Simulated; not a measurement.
# NaBa2OsO6, r2SCAN: a self-consistent calculation at fixed positions

Program: an electronic-structure code (development build), plane waves with its own PAW datasets. The cell is a known structure type with other elements put in, at an estimated volume. It was generated, and needn't be a real material.

## Input

Lengths are in Å, energies in eV and positions fractional. Keys for the starting density, mixing and convergence are left out.

```yaml
crystal:
  lattice:
    - [0.0, 4.186243, 4.186243]
    - [4.186243, 0.0, 4.186243]
    - [4.186243, 4.186243, 0.0]
  atoms:
    - { symbol: Na, position: [0.5, 0.5, 0.5] }
    - { symbol: Ba, position: [0.25, 0.25, 0.25] }
    - { symbol: Ba, position: [0.75, 0.75, 0.75] }
    - { symbol: Os, position: [0.0, 0.0, 0.0], spin: 2.0 }
    - { symbol: O, position: [0.776, 0.224, 0.224] }
    - { symbol: O, position: [0.224, 0.776, 0.224] }
    - { symbol: O, position: [0.224, 0.776, 0.776] }
    - { symbol: O, position: [0.776, 0.224, 0.776] }
    - { symbol: O, position: [0.224, 0.224, 0.776] }
    - { symbol: O, position: [0.776, 0.776, 0.224] }
kpoints:
  mp_grid: { grid: [4, 4, 4], shift: [0.0, 0.0, 0.0] }
magnetization:
  spin_polarized: true
scf:
  occupations: { method: fermi_dirac }
hamiltonian:
  pseudopotentials: { kind: paw }
  xc: r2scan
basis:
  ecutwfc: 500
```

## Result

- Free energy: -28233.1234 eV per cell, -2823.3123 eV per atom (its zero depends on the PAW datasets)
- Energy extrapolated to zero smearing: -28233.0413 eV per cell
- Valence electrons: 81
- k-points at the start of the run: 8
- Spin: collinear, with every site's spin moment under 0.01 μB

Electrons near each atom are the smooth valence density's integral over a sphere (radii in Å: Na 1.40, Ba 1.40, Os 1.40, O 0.95). The spheres may overlap, only waves up to 11 Å⁻¹ are summed, and the values aren't ionic charges.

| Atom | Electrons |
|---|---|
| Na 1 | 8.55 |
| Ba 2 | 7.33 |
| Ba 3 | 7.33 |
| Os 4 | 16.24 |
| O 5 | 5.73 |
| O 6 | 5.73 |
| O 7 | 5.73 |
| O 8 | 5.73 |
| O 9 | 5.73 |
| O 10 | 5.73 |

Long-wave Fourier components of the smooth valence density, as its integral over the cell times exp(-iG·r), in electrons:

| h k l | d, Å | Re | Im |
|---|---|---|---|
| 0 0 1 | 4.834 | 9.75 | 0.00 |
| 0 1 0 | 4.834 | 9.75 | 0.00 |
| 1 0 0 | 4.834 | 9.75 | 0.00 |
| 1 1 1 | 4.834 | 9.75 | 0.00 |
| 0 1 1 | 4.186 | 19.0 | 0.00 |
| 1 0 1 | 4.186 | 19.0 | 0.00 |
| 1 1 0 | 4.186 | 19.0 | 0.00 |
| 0 1 -1 | 2.960 | 13.9 | 0.00 |
| 1 0 -1 | 2.960 | 13.9 | 0.00 |
| 1 1 2 | 2.960 | 13.9 | 0.00 |
| 1 2 1 | 2.960 | 13.9 | 0.00 |
| 1 -1 0 | 2.960 | 13.9 | 0.00 |
| 2 1 1 | 2.960 | 13.9 | 0.00 |
| 0 1 2 | 2.524 | -0.12 | 0.00 |

A later search on this cell and these settings reached a state 3.3 meV per atom lower, so the state above isn't the ground state.
